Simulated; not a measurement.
# Cl6Re2, BLYP with spin-orbit coupling: a self-consistent calculation at fixed positions

Program: an electronic-structure code (development build), plane waves with its own PAW datasets. The cell is a known structure type with other elements put in, then strained and with its atoms displaced. It was generated, and needn't be a real material.

## Input

Lengths are in Å, energies in eV and positions fractional. Keys for the starting density, mixing and convergence are left out.

```yaml
crystal:
  lattice:
    - [3.392641, 5.79159, 0.012996]
    - [3.217477, -5.690236, 0.029468]
    - [2.168005, 0.042243, -5.949713]
  atoms:
    - { symbol: Cl, position: [0.220263, 0.206792, 0.818572] }
    - { symbol: Cl, position: [0.806966, 0.788521, 0.167814] }
    - { symbol: Cl, position: [0.981191, 0.594487, 0.721648] }
    - { symbol: Cl, position: [0.437835, 0.08074, 0.212646] }
    - { symbol: Cl, position: [0.074054, 0.407897, 0.282614] }
    - { symbol: Cl, position: [0.558008, 0.896361, 0.789316] }
    - { symbol: Re, position: [0.171081, 0.842087, 0.9895] }
    - { symbol: Re, position: [0.829644, 0.167983, 0.948198] }
kpoints:
  mp_grid: { grid: [3, 4, 3], shift: [0.5, 0.0, 0.0] }
magnetization:
  noncollinear: true
  spin_orbit: true
scf:
  occupations: { method: fermi_dirac }
hamiltonian:
  pseudopotentials: { kind: paw_fr }
  xc: blyp
total_charge: 1
basis:
  ecutwfc: 420
```

## Result

- Free energy: -28353.4845 eV per cell, -3544.1856 eV per atom (its zero depends on the PAW datasets)
- Energy extrapolated to zero smearing: -28353.3570 eV per cell
- Valence electrons: 71
- k-points at the start of the run: 19
- Spin: spinor wavefunctions, with every site's spin moment under 0.01 μB

Electrons near each atom are the smooth valence density's integral over a sphere (radii in Å: Cl 1.28, Re 1.40). The spheres may overlap, only waves up to 11 Å⁻¹ are summed, and the values aren't ionic charges.

| Atom | Electrons |
|---|---|
| Cl 1 | 6.24 |
| Cl 2 | 6.20 |
| Cl 3 | 6.12 |
| Cl 4 | 6.11 |
| Cl 5 | 6.03 |
| Cl 6 | 6.21 |
| Re 7 | 13.28 |
| Re 8 | 13.14 |

Long-wave Fourier components of the smooth valence density, as its integral over the cell times exp(-iG·r), in electrons:

| h k l | d, Å | Re | Im |
|---|---|---|---|
| 0 0 1 | 5.963 | 30.0 | 4.85 |
| 1 -1 0 | 5.739 | -14.7 | 0.13 |
| 1 0 0 | 5.536 | 14.8 | -2.31 |
| 0 1 0 | 5.408 | 15.2 | 0.33 |
| 1 0 1 | 4.848 | 7.33 | 1.96 |
| 0 1 1 | 4.752 | 16.6 | 2.88 |
| 1 -1 1 | 4.142 | -8.65 | -4.05 |
| 1 -1 -1 | 4.129 | -3.25 | 1.18 |
| 1 0 -1 | 3.559 | 6.80 | -1.49 |
| 0 1 -1 | 3.528 | 13.2 | -1.11 |
| 2 -1 0 | 3.300 | -16.5 | 0.05 |
| 1 1 1 | 3.242 | 16.3 | 2.93 |
| 1 -2 0 | 3.220 | -15.0 | -1.39 |
| 2 -1 1 | 3.138 | 4.82 | -7.68 |

A later search on this cell and these settings reached a state 34 meV per atom lower, so the state above isn't the ground state.
